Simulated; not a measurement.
# K2NaAlO6, r2SCAN: a self-consistent calculation at fixed positions

Program: an electronic-structure code (development build), plane waves with its own PAW datasets. The cell is a known structure type with other elements put in, at an estimated volume. It was generated, and needn't be a real material.

## Input

Lengths are in Å, energies in eV and positions fractional. Keys for the starting density, mixing and convergence are left out.

```yaml
crystal:
  lattice:
    - [0.0, 3.922461, 3.922461]
    - [3.922461, 0.0, 3.922461]
    - [3.922461, 3.922461, 0.0]
  atoms:
    - { symbol: K, position: [0.25, 0.25, 0.25] }
    - { symbol: K, position: [0.75, 0.75, 0.75] }
    - { symbol: Na, position: [0.5, 0.5, 0.5] }
    - { symbol: Al, position: [0.0, 0.0, 0.0] }
    - { symbol: O, position: [0.7775, 0.2225, 0.2225] }
    - { symbol: O, position: [0.2225, 0.7775, 0.2225] }
    - { symbol: O, position: [0.2225, 0.7775, 0.7775] }
    - { symbol: O, position: [0.7775, 0.2225, 0.7775] }
    - { symbol: O, position: [0.2225, 0.2225, 0.7775] }
    - { symbol: O, position: [0.7775, 0.7775, 0.2225] }
kpoints:
  mp_grid: { grid: [4, 4, 4], shift: [0.0, 0.0, 0.0] }
magnetization:
  spin_polarized: false
scf:
  occupations: { method: fermi_dirac, width: 0.1485 }
  lower_state_search: "off"
hamiltonian:
  pseudopotentials: { kind: paw }
  xc: r2scan
basis:
  ecutwfc: 500
```

## Result

- Free energy: -8518.4356 eV per cell, -851.8436 eV per atom (its zero depends on the PAW datasets)
- Energy extrapolated to zero smearing: -8518.0657 eV per cell
- Valence electrons: 66
- k-points at the start of the run: 8
- Spin: not polarised

Electrons near each atom are the smooth valence density's integral over a sphere (radii in Å: K 1.40, Na 1.40, Al 1.40, O 0.95). The spheres may overlap, only waves up to 11 Å⁻¹ are summed, and the values aren't ionic charges.

| Atom | Electrons |
|---|---|
| K 1 | 7.92 |
| K 2 | 7.92 |
| Na 3 | 8.89 |
| Al 4 | 6.33 |
| O 5 | 5.52 |
| O 6 | 5.52 |
| O 7 | 5.52 |
| O 8 | 5.52 |
| O 9 | 5.52 |
| O 10 | 5.52 |

Long-wave Fourier components of the smooth valence density, as its integral over the cell times exp(-iG·r), in electrons:

| h k l | d, Å | Re | Im |
|---|---|---|---|
| 0 0 1 | 4.529 | -0.84 | 0.00 |
| 0 1 0 | 4.529 | -0.84 | 0.00 |
| 1 0 0 | 4.529 | -0.84 | 0.00 |
| 1 1 1 | 4.529 | -0.84 | 0.00 |
| 0 1 1 | 3.922 | 6.86 | 0.00 |
| 1 0 1 | 3.922 | 6.86 | 0.00 |
| 1 1 0 | 3.922 | 6.86 | 0.00 |
| 0 1 -1 | 2.774 | 8.90 | 0.00 |
| 1 0 -1 | 2.774 | 8.90 | 0.00 |
| 1 1 2 | 2.774 | 8.90 | 0.00 |
| 1 2 1 | 2.774 | 8.90 | 0.00 |
| 1 -1 0 | 2.774 | 8.90 | 0.00 |
| 2 1 1 | 2.774 | 8.90 | 0.00 |
| 0 1 2 | 2.365 | -6.92 | 0.00 |

This state isn't known to be the ground state.
